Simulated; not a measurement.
# Nd3Ga, PBE: a self-consistent calculation at fixed positions

Program: an electronic-structure code (development build), plane waves with its own PAW datasets. The cell matches entry 1523112 of the Crystallography Open Database, at 1.014 times its volume per atom.

## Input

Lengths are in Å, energies in eV and positions fractional. Keys for the starting density, mixing and convergence are left out.

```yaml
crystal:
  lattice:
    - [5.45558755, 0.0, 0.0]
    - [0.0, 5.45558755, 0.0]
    - [0.0, 0.0, 5.45558755]
  atoms:
    - { symbol: Nd, position: [0.0, 0.5, 0.5], spin: 3.0 }
    - { symbol: Nd, position: [0.5, 0.0, 0.5], spin: 3.0 }
    - { symbol: Nd, position: [0.5, 0.5, 0.0], spin: 3.0 }
    - { symbol: Ga, position: [0.0, 0.0, 0.0] }
kpoints:
  mp_grid: { grid: [4, 4, 4], shift: [0.0, 0.0, 0.0] }
magnetization:
  spin_polarized: true
scf:
  occupations: { method: gaussian, width: 0.034 }
hamiltonian:
  pseudopotentials: { kind: paw }
  xc: pbe
basis:
  ecutwfc: 420
```

## Result

- Free energy: -25775.6996 eV per cell, -6443.9249 eV per atom (its zero depends on the PAW datasets)
- Energy extrapolated to zero smearing: -25775.6979 eV per cell
- Valence electrons: 55
- k-points at the start of the run: 36 (the crystal's symmetry wasn't imposed)
- Spin: collinear
- Total spin moment of the cell: about 12.2 μB

Electrons near each atom are the smooth valence density's integral over a sphere (radii in Å: Nd 1.40, Ga 1.40). The spheres may overlap, only waves up to 11 Å⁻¹ are summed, and the values aren't ionic charges. The spin moments are the program's own, from other spheres that don't overlap.

| Atom | Electrons | Spin moment, μB |
|---|---|---|
| Nd 1 | 11.50 | 3.83 |
| Nd 2 | 11.50 | 3.83 |
| Nd 3 | 11.50 | 3.83 |
| Ga 4 | 11.66 | -0.08 |

Long-wave Fourier components of the smooth valence density, as its integral over the cell times exp(-iG·r), in electrons:

| h k l | d, Å | Re | Im |
|---|---|---|---|
| 0 0 1 | 5.456 | 0.77 | 0.00 |
| 0 1 0 | 5.456 | 0.77 | 0.00 |
| 1 0 0 | 5.456 | 0.77 | 0.00 |
| 0 1 1 | 3.858 | 1.83 | 0.00 |
| 0 1 -1 | 3.858 | 1.83 | 0.00 |
| 1 0 1 | 3.858 | 1.83 | 0.00 |
| 1 0 -1 | 3.858 | 1.83 | 0.00 |
| 1 1 0 | 3.858 | 1.83 | 0.00 |
| 1 -1 0 | 3.858 | 1.83 | 0.00 |
| 1 1 1 | 3.150 | 30.1 | 0.00 |
| 1 1 -1 | 3.150 | 30.1 | 0.00 |
| 1 -1 1 | 3.150 | 30.1 | 0.00 |
| 1 -1 -1 | 3.150 | 30.1 | 0.00 |
| 0 0 2 | 2.728 | 26.1 | 0.00 |

This state isn't known to be the ground state. An open f shell has many self-consistent states, and a run often ends in a higher one.
